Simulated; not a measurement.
# Os3IrMo2, PBE: a self-consistent calculation at fixed positions

Program: an electronic-structure code (development build), plane waves with its own PAW datasets. The cell is a crystal's, with a point defect. It was generated, and needn't be a real material.

## Input

Lengths are in Å, energies in eV and positions fractional. Keys for the starting density, mixing and convergence are left out.

```yaml
crystal:
  lattice:
    - [-0.086127, 3.57323, 3.662154]
    - [3.452937, 0.017661, 3.558366]
    - [3.481837, 3.498343, -0.011239]
  atoms:
    - { symbol: Os, position: [0.659861, 0.631301, 0.597731] }
    - { symbol: Os, position: [0.161896, 0.754079, 0.526774] }
    - { symbol: Ir, position: [0.719602, 0.647039, 0.047253] }
    - { symbol: Os, position: [0.636937, 0.12683, 0.62111] }
    - { symbol: Mo, position: [0.937064, 0.041151, 0.008056] }
    - { symbol: Mo, position: [0.339503, 0.277459, 0.179895] }
kpoints:
  mp_grid: { grid: [4, 5, 5], shift: [0.5, 0.5, 0.5] }
magnetization:
  spin_polarized: false
scf:
  occupations: { method: methfessel_paxton, width: 0.0221 }
  lower_state_search: "off"
hamiltonian:
  pseudopotentials: { kind: paw }
  xc: pbe
basis:
  ecutwfc: 420
```

## Result

- Free energy: -55997.0912 eV per cell, -9332.8485 eV per atom (its zero depends on the PAW datasets)
- Energy extrapolated to zero smearing: -55997.0911 eV per cell
- Valence electrons: 93
- k-points at the start of the run: 50
- Spin: not polarised

Electrons near each atom are the smooth valence density's integral over a sphere (radii in Å: Os 1.40, Ir 1.40, Mo 1.40). The spheres may overlap, only waves up to 11 Å⁻¹ are summed, and the values aren't ionic charges.

| Atom | Electrons |
|---|---|
| Os 1 | 15.52 |
| Os 2 | 15.40 |
| Ir 3 | 16.79 |
| Os 4 | 15.68 |
| Mo 5 | 12.92 |
| Mo 6 | 12.75 |

Long-wave Fourier components of the smooth valence density, as its integral over the cell times exp(-iG·r), in electrons:

| h k l | d, Å | Re | Im |
|---|---|---|---|
| 1 0 0 | 4.201 | -6.29 | 16.8 |
| 0 0 1 | 4.085 | -3.14 | 3.46 |
| 1 1 1 | 4.067 | -8.61 | -0.37 |
| 0 1 0 | 4.043 | 0.92 | 9.43 |
| 1 1 0 | 3.614 | 1.96 | 4.48 |
| 1 0 1 | 3.526 | -4.27 | 4.29 |
| 0 1 1 | 3.509 | -4.80 | -4.66 |
| 1 0 -1 | 2.558 | 14.7 | 6.89 |
| 2 1 1 | 2.556 | 9.53 | -2.16 |
| 1 -1 0 | 2.507 | 11.6 | -6.97 |
| 0 1 -1 | 2.492 | 5.42 | -8.49 |
| 1 2 1 | 2.478 | 6.85 | -12.2 |
| 1 1 2 | 2.468 | 11.4 | -0.38 |
| 2 1 0 | 2.207 | 21.2 | -4.02 |

This state isn't known to be the ground state.
